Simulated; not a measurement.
# K2Sb2Mn2, HSE06: a self-consistent calculation at fixed positions

Program: an electronic-structure code (development build), plane waves with its own PAW datasets. The cell matches entry 1521901 of the Crystallography Open Database, at 0.984 times its volume per atom.

## Input

Lengths are in Å, energies in eV and positions fractional. Keys for the starting density, mixing and convergence are left out.

```yaml
crystal:
  lattice:
    - [4.60485307, 0.0, 0.0]
    - [0.0, 4.60485307, 0.0]
    - [0.0, 0.0, 8.07863725]
  atoms:
    - { symbol: K, position: [0.0, 0.5, 0.656] }
    - { symbol: K, position: [0.5, 0.0, 0.344] }
    - { symbol: Sb, position: [0.0, 0.5, 0.196] }
    - { symbol: Sb, position: [0.5, 0.0, 0.804] }
    - { symbol: Mn, position: [0.0, 0.0, 0.0], spin: 4.5 }
    - { symbol: Mn, position: [0.5, 0.5, 0.0], spin: -4.5 }
kpoints:
  mp_grid: { grid: [4, 4, 3], shift: [0, 0, 0] }
magnetization:
  spin_polarized: true
scf:
  occupations: { method: fermi_dirac }
hamiltonian:
  pseudopotentials: { kind: paw }
  xc: hse06
basis:
  ecutwfc: 420
```

## Result

- Free energy: -23854.2324 eV per cell, -3975.7054 eV per atom (its zero depends on the PAW datasets)
- Energy extrapolated to zero smearing: -23854.2324 eV per cell
- Valence electrons: 78
- k-points at the start of the run: 12
- Spin: collinear
- Total spin moment of the cell: about 0.0 μB

Electrons near each atom are the smooth valence density's integral over a sphere (radii in Å: K 1.40, Sb 1.40, Mn 1.40). The spheres may overlap, only waves up to 11 Å⁻¹ are summed, and the values aren't ionic charges. The spin moments are the program's own, from other spheres that don't overlap.

| Atom | Electrons | Spin moment, μB |
|---|---|---|
| K 1 | 7.86 | 0.00 |
| K 2 | 7.86 | 0.00 |
| Sb 3 | 13.30 | 0.00 |
| Sb 4 | 13.30 | 0.00 |
| Mn 5 | 13.95 | 4.41 |
| Mn 6 | 13.95 | -4.41 |

Long-wave Fourier components of the smooth valence density, as its integral over the cell times exp(-iG·r), in electrons:

| h k l | d, Å | Re | Im |
|---|---|---|---|
| 0 0 1 | 8.079 | 28.4 | 0.00 |
| 0 0 2 | 4.039 | 1.72 | 0.00 |
| 0 1 1 | 4.001 | 0.00 | 10.4 |
| 0 1 -1 | 4.001 | 0.00 | -10.4 |
| 1 0 1 | 4.001 | 0.00 | -10.4 |
| 1 0 -1 | 4.001 | 0.00 | 10.4 |
| 1 1 0 | 3.256 | -8.36 | 0.00 |
| 1 -1 0 | 3.256 | -8.36 | 0.00 |
| 0 1 2 | 3.037 | 0.00 | 20.7 |
| 0 1 -2 | 3.037 | 0.00 | -20.7 |
| 1 0 2 | 3.037 | 0.00 | -20.7 |
| 1 0 -2 | 3.037 | 0.00 | 20.7 |
| 1 1 1 | 3.020 | 20.4 | 0.00 |
| 1 1 -1 | 3.020 | 20.4 | 0.00 |

This state isn't known to be the ground state.
